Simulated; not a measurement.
# Ir4Mo4, a composed functional: a self-consistent calculation at fixed positions

Program: an electronic-structure code (development build), plane waves with its own PAW datasets. The cell is strained, with displaced atoms. It was generated, and needn't be a real material.

## Input

Lengths are in Å, energies in eV and positions fractional. Keys for the starting density, mixing and convergence are left out.

```yaml
crystal:
  lattice:
    - [4.430295, -0.009597, -0.038264]
    - [-0.011927, 5.414188, -0.023836]
    - [-0.041503, -0.020805, 4.838677]
  atoms:
    - { symbol: Ir, position: [0.303263, 0.175296, 0.66734] }
    - { symbol: Ir, position: [0.194727, 0.725861, 0.629369] }
    - { symbol: Ir, position: [0.734821, 0.304334, 0.312176] }
    - { symbol: Ir, position: [0.765174, 0.763951, 0.351567] }
    - { symbol: Mo, position: [0.272394, 0.951458, 0.246206] }
    - { symbol: Mo, position: [0.247457, 0.466811, 0.197523] }
    - { symbol: Mo, position: [0.747867, 0.008483, 0.861425] }
    - { symbol: Mo, position: [0.756145, 0.516299, 0.753697] }
kpoints:
  mp_grid: { grid: [4, 4, 4], shift: [0.5, 0.0, 0.5] }
magnetization:
  spin_polarized: false
scf:
  occupations: { method: fermi_dirac }
  lower_state_search: "off"
hamiltonian:
  pseudopotentials: { kind: paw }
  xc: { exchange: { slater: 0.8, rpbe: 0.2 }, correlation: pbe }
basis:
  ecutwfc: 420
```

## Result

- Free energy: -65910.6756 eV per cell, -8238.8344 eV per atom (its zero depends on the PAW datasets)
- Energy extrapolated to zero smearing: -65910.5719 eV per cell
- Valence electrons: 124
- k-points at the start of the run: 32
- Spin: not polarised

Electrons near each atom are the smooth valence density's integral over a sphere (radii in Å: Ir 1.40, Mo 1.40). The spheres may overlap, only waves up to 11 Å⁻¹ are summed, and the values aren't ionic charges.

| Atom | Electrons |
|---|---|
| Ir 1 | 16.50 |
| Ir 2 | 16.93 |
| Ir 3 | 16.55 |
| Ir 4 | 16.81 |
| Mo 5 | 13.52 |
| Mo 6 | 13.08 |
| Mo 7 | 12.98 |
| Mo 8 | 13.28 |

Long-wave Fourier components of the smooth valence density, as its integral over the cell times exp(-iG·r), in electrons:

| h k l | d, Å | Re | Im |
|---|---|---|---|
| 0 1 0 | 5.414 | 0.54 | 3.78 |
| 0 0 1 | 4.838 | -18.4 | -3.84 |
| 1 0 0 | 4.430 | -0.88 | 1.48 |
| 0 1 -1 | 3.623 | 2.22 | -10.0 |
| 0 1 1 | 3.592 | 2.69 | -2.60 |
| 1 -1 0 | 3.436 | -4.32 | -14.4 |
| 1 1 0 | 3.421 | -2.83 | 3.10 |
| 1 0 -1 | 3.296 | -4.57 | 3.26 |
| 1 0 1 | 3.239 | 2.46 | 5.23 |
| 1 1 -1 | 2.818 | 2.38 | 7.54 |
| 1 -1 -1 | 2.812 | -4.52 | 11.5 |
| 1 -1 1 | 2.791 | 6.05 | 13.8 |
| 1 1 1 | 2.769 | -1.10 | 0.39 |
| 0 2 0 | 2.707 | -4.00 | 1.91 |

This state isn't known to be the ground state.
